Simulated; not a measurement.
# HAs, r2SCAN: a self-consistent calculation at fixed positions

Program: an electronic-structure code (development build), plane waves with its own PAW datasets. The cell is a known structure type with other elements put in, at an estimated volume. It was generated, and needn't be a real material.

## Input

Lengths are in Å, energies in eV and positions fractional. Keys for the starting density, mixing and convergence are left out.

```yaml
crystal:
  lattice:
    - [0.0, 2.432518, 2.432518]
    - [2.432518, 0.0, 2.432518]
    - [2.432518, 2.432518, 0.0]
  atoms:
    - { symbol: H, position: [0.0, 0.0, 0.0] }
    - { symbol: As, position: [0.5, 0.5, 0.5] }
kpoints:
  mp_grid: { grid: [6, 6, 6], shift: [0.0, 0.0, 0.0] }
magnetization:
  spin_polarized: false
scf:
  occupations: { method: fermi_dirac }
  lower_state_search: "off"
hamiltonian:
  pseudopotentials: { kind: paw }
  xc: r2scan
basis:
  ecutwfc: 500
```

## Result

- Free energy: -4878.0938 eV per cell, -2439.0469 eV per atom (its zero depends on the PAW datasets)
- Energy extrapolated to zero smearing: -4878.0729 eV per cell
- Valence electrons: 16
- k-points at the start of the run: 16
- Spin: not polarised

Electrons near each atom are the smooth valence density's integral over a sphere (radii in Å: H 0.66, As 1.40). The spheres may overlap, only waves up to 11 Å⁻¹ are summed, and the values aren't ionic charges.

| Atom | Electrons |
|---|---|
| H 1 | 0.49 |
| As 2 | 13.52 |

Long-wave Fourier components of the smooth valence density, as its integral over the cell times exp(-iG·r), in electrons:

| h k l | d, Å | Re | Im |
|---|---|---|---|
| 0 0 1 | 2.809 | -8.91 | 0.00 |
| 0 1 0 | 2.809 | -8.91 | 0.00 |
| 1 0 0 | 2.809 | -8.91 | 0.00 |
| 1 1 1 | 2.809 | -8.91 | 0.00 |
| 0 1 1 | 2.433 | 9.00 | 0.00 |
| 1 0 1 | 2.433 | 9.00 | 0.00 |
| 1 1 0 | 2.433 | 9.00 | 0.00 |
| 0 1 -1 | 1.720 | 6.34 | 0.00 |
| 1 0 -1 | 1.720 | 6.34 | 0.00 |
| 1 1 2 | 1.720 | 6.34 | 0.00 |
| 1 2 1 | 1.720 | 6.34 | 0.00 |
| 1 -1 0 | 1.720 | 6.34 | 0.00 |
| 2 1 1 | 1.720 | 6.34 | 0.00 |
| 0 1 2 | 1.467 | -4.81 | 0.00 |

This state isn't known to be the ground state.
